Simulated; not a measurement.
# Fe4Si4O12, PBE +U: a self-consistent calculation at fixed positions

Program: an electronic-structure code (development build), plane waves with its own PAW datasets. The cell matches entry 1550517 of the Crystallography Open Database, at 1.007 times its volume per atom. It carries a charge of +2 e.

## Input

Lengths are in Å, energies in eV and positions fractional. Keys for the starting density, mixing and convergence are left out.

```yaml
crystal:
  lattice:
    - [10.10582446, 0.0, 0.0]
    - [0.0, 5.49094489, 0.0]
    - [0.0, 0.0, -2.50089586]
  atoms:
    - { symbol: Fe, position: [0.25, 0.25, 0.0], spin: 4.0 }
    - { symbol: Fe, position: [0.75, 0.75, 0.0], spin: 4.0 }
    - { symbol: Fe, position: [0.25, 0.75, 0.0], spin: -4.0 }
    - { symbol: Fe, position: [0.75, 0.25, 0.0], spin: -4.0 }
    - { symbol: Si, position: [0.0, 0.0, 0.0] }
    - { symbol: Si, position: [0.5, 0.5, 0.0] }
    - { symbol: Si, position: [0.0, 0.5, 0.5] }
    - { symbol: Si, position: [0.5, 0.0, 0.5] }
    - { symbol: O, position: [0.0, 0.702, 0.0] }
    - { symbol: O, position: [0.5, 0.202, 0.0] }
    - { symbol: O, position: [0.0, 0.298, 0.0] }
    - { symbol: O, position: [0.5, 0.798, 0.0] }
    - { symbol: O, position: [0.336, 0.0, 0.5] }
    - { symbol: O, position: [0.836, 0.5, 0.5] }
    - { symbol: O, position: [0.164, 0.5, 0.5] }
    - { symbol: O, position: [0.664, 0.0, 0.5] }
    - { symbol: O, position: [0.115, 0.0, 0.5] }
    - { symbol: O, position: [0.615, 0.5, 0.5] }
    - { symbol: O, position: [0.385, 0.5, 0.5] }
    - { symbol: O, position: [0.885, 0.0, 0.5] }
kpoints:
  mp_grid: { grid: [2, 4, 7], shift: [0.5, 0.0, 0.5] }
magnetization:
  spin_polarized: true
scf:
  occupations: { method: fermi_dirac }
hamiltonian:
  pseudopotentials: { kind: paw }
  xc: pbe
  hubbard: { projectors: atomic, sites: [{ species: Fe, l: d, u_eff: 5.13 }] }
total_charge: 2
basis:
  ecutwfc: 420
```

## Result

- Free energy: -27296.7988 eV per cell, -1364.8399 eV per atom (its zero depends on the PAW datasets)
- Energy extrapolated to zero smearing: -27296.7628 eV per cell
- Valence electrons: 150
- k-points at the start of the run: 16
- Spin: collinear
- Total spin moment of the cell: about 0.0 μB

Electrons near each atom are the smooth valence density's integral over a sphere (radii in Å: Fe 1.40, Si 1.40, O 0.95). The spheres may overlap, only waves up to 11 Å⁻¹ are summed, and the values aren't ionic charges. The spin moments are the program's own, from other spheres that don't overlap.

| Atom | Electrons | Spin moment, μB |
|---|---|---|
| Fe 1 | 15.66 | 3.70 |
| Fe 2 | 15.66 | 3.70 |
| Fe 3 | 15.66 | -3.70 |
| Fe 4 | 15.66 | -3.70 |
| Si 5 | 8.57 | 0.00 |
| Si 6 | 8.57 | 0.00 |
| Si 7 | 8.89 | 0.00 |
| Si 8 | 8.89 | 0.00 |
| O 9 | 6.20 | 0.00 |
| O 10 | 6.20 | 0.00 |
| O 11 | 6.20 | 0.00 |
| O 12 | 6.20 | 0.00 |
| O 13 | 5.97 | 0.00 |
| O 14 | 5.97 | 0.00 |
| O 15 | 5.97 | 0.00 |
| O 16 | 5.97 | 0.00 |
| O 17 | 6.01 | 0.00 |
| O 18 | 6.01 | 0.00 |
| O 19 | 6.01 | 0.00 |
| O 20 | 6.01 | 0.00 |

Long-wave Fourier components of the smooth valence density, as the integral over the cell of the density times exp(-iG·r), in electrons:

| h k l | d, Å | Re | Im |
|---|---|---|---|
| 2 0 0 | 5.053 | -31.2 | 0.00 |
| 1 1 0 | 4.825 | -1.38 | 0.00 |
| 1 -1 0 | 4.825 | -1.38 | 0.00 |
| 3 1 0 | 2.871 | 2.62 | 0.00 |
| 3 -1 0 | 2.871 | 2.62 | 0.00 |
| 0 2 0 | 2.745 | -19.7 | 0.00 |
| 4 0 0 | 2.526 | 34.5 | 0.00 |
| 0 0 1 | 2.501 | 24.0 | 0.00 |
| 2 2 0 | 2.412 | 23.2 | 0.00 |
| 2 -2 0 | 2.412 | 23.2 | 0.00 |
| 2 0 1 | 2.241 | -17.5 | 0.00 |
| 2 0 -1 | 2.241 | -17.5 | 0.00 |
| 1 1 1 | 2.220 | -6.50 | 0.00 |
| 1 1 -1 | 2.220 | -6.50 | 0.00 |

This state isn't known to be the ground state.
